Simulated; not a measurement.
# Rb4Se6, Hartree-Fock: a self-consistent calculation at fixed positions

Program: an electronic-structure code (development build), plane waves with its own PAW datasets. The cell is strained, with displaced atoms. It was generated, and needn't be a real material.

## Input

Lengths are in Å, energies in eV and positions fractional. Keys for the starting density, mixing and convergence are left out.

```yaml
crystal:
  lattice:
    - [3.900567, 5.526757, -0.045892]
    - [3.816018, -5.465583, -0.04867]
    - [0.096019, -0.002041, -7.80892]
  atoms:
    - { symbol: Rb, position: [0.129504, 0.889653, 0.065862] }
    - { symbol: Rb, position: [0.914178, 0.161278, 0.548319] }
    - { symbol: Se, position: [0.765553, 0.168633, 0.004729] }
    - { symbol: Se, position: [0.241736, 0.771226, 0.53166] }
    - { symbol: Se, position: [0.018781, 0.392681, 0.212647] }
    - { symbol: Se, position: [0.898173, 0.60979, 0.668993] }
    - { symbol: Se, position: [0.624047, 0.921033, 0.176049] }
    - { symbol: Se, position: [0.378907, 0.109077, 0.661843] }
    - { symbol: Rb, position: [0.561328, 0.457851, 0.318347] }
    - { symbol: Rb, position: [0.417394, 0.548078, 0.843195] }
kpoints:
  mp_grid: { grid: [2, 2, 1], shift: [0, 0, 0] }
magnetization:
  spin_polarized: false
scf:
  occupations: { method: fermi_dirac }
hamiltonian:
  pseudopotentials: { kind: paw }
  xc: hf
basis:
  ecutwfc: 420
```

## Result

The hybrid ran on the mesh above. Its free energy and density were then corrected to a 3×3×3 mesh, by adding the change that a PBE run showed between the two meshes.

- Free energy: -45494.3917 eV per cell, -4549.4392 eV per atom (its zero depends on the PAW datasets)
- Valence electrons: 132
- k-points at the start of the run: 4
- Spin: not polarised

Electrons near each atom are the smooth valence density's integral over a sphere (radii in Å: Rb 1.40, Se 1.40). The spheres may overlap, only waves up to 11 Å⁻¹ are summed, and the values aren't ionic charges.

| Atom | Electrons |
|---|---|
| Rb 1 | 7.46 |
| Rb 2 | 7.51 |
| Se 3 | 15.31 |
| Se 4 | 14.99 |
| Se 5 | 15.03 |
| Se 6 | 15.00 |
| Se 7 | 15.44 |
| Se 8 | 15.04 |
| Rb 9 | 7.47 |
| Rb 10 | 7.47 |

Long-wave Fourier components of the smooth valence density, as the integral over the cell of the density times exp(-iG·r), in electrons:

| h k l | d, Å | Re | Im |
|---|---|---|---|
| 0 0 1 | 7.807 | -3.99 | -1.08 |
| 1 0 0 | 6.361 | 5.81 | 4.84 |
| 0 1 0 | 6.268 | 6.06 | -1.67 |
| 1 -1 0 | 5.496 | -33.9 | 2.11 |
| 1 0 1 | 4.980 | 10.5 | 18.9 |
| 0 1 1 | 4.937 | 2.32 | -13.7 |
| 1 0 -1 | 4.884 | -15.4 | 24.0 |
| 0 1 -1 | 4.840 | 13.2 | -12.2 |
| 1 -1 -1 | 4.496 | -31.7 | 18.7 |
| 1 -1 1 | 4.492 | 33.5 | 28.9 |
| 0 0 2 | 3.904 | -4.70 | -41.4 |
| 1 1 0 | 3.857 | -3.34 | -2.15 |
| 1 1 1 | 3.492 | 1.09 | 8.91 |
| 1 1 -1 | 3.425 | 8.23 | 7.70 |

This state isn't known to be the ground state.
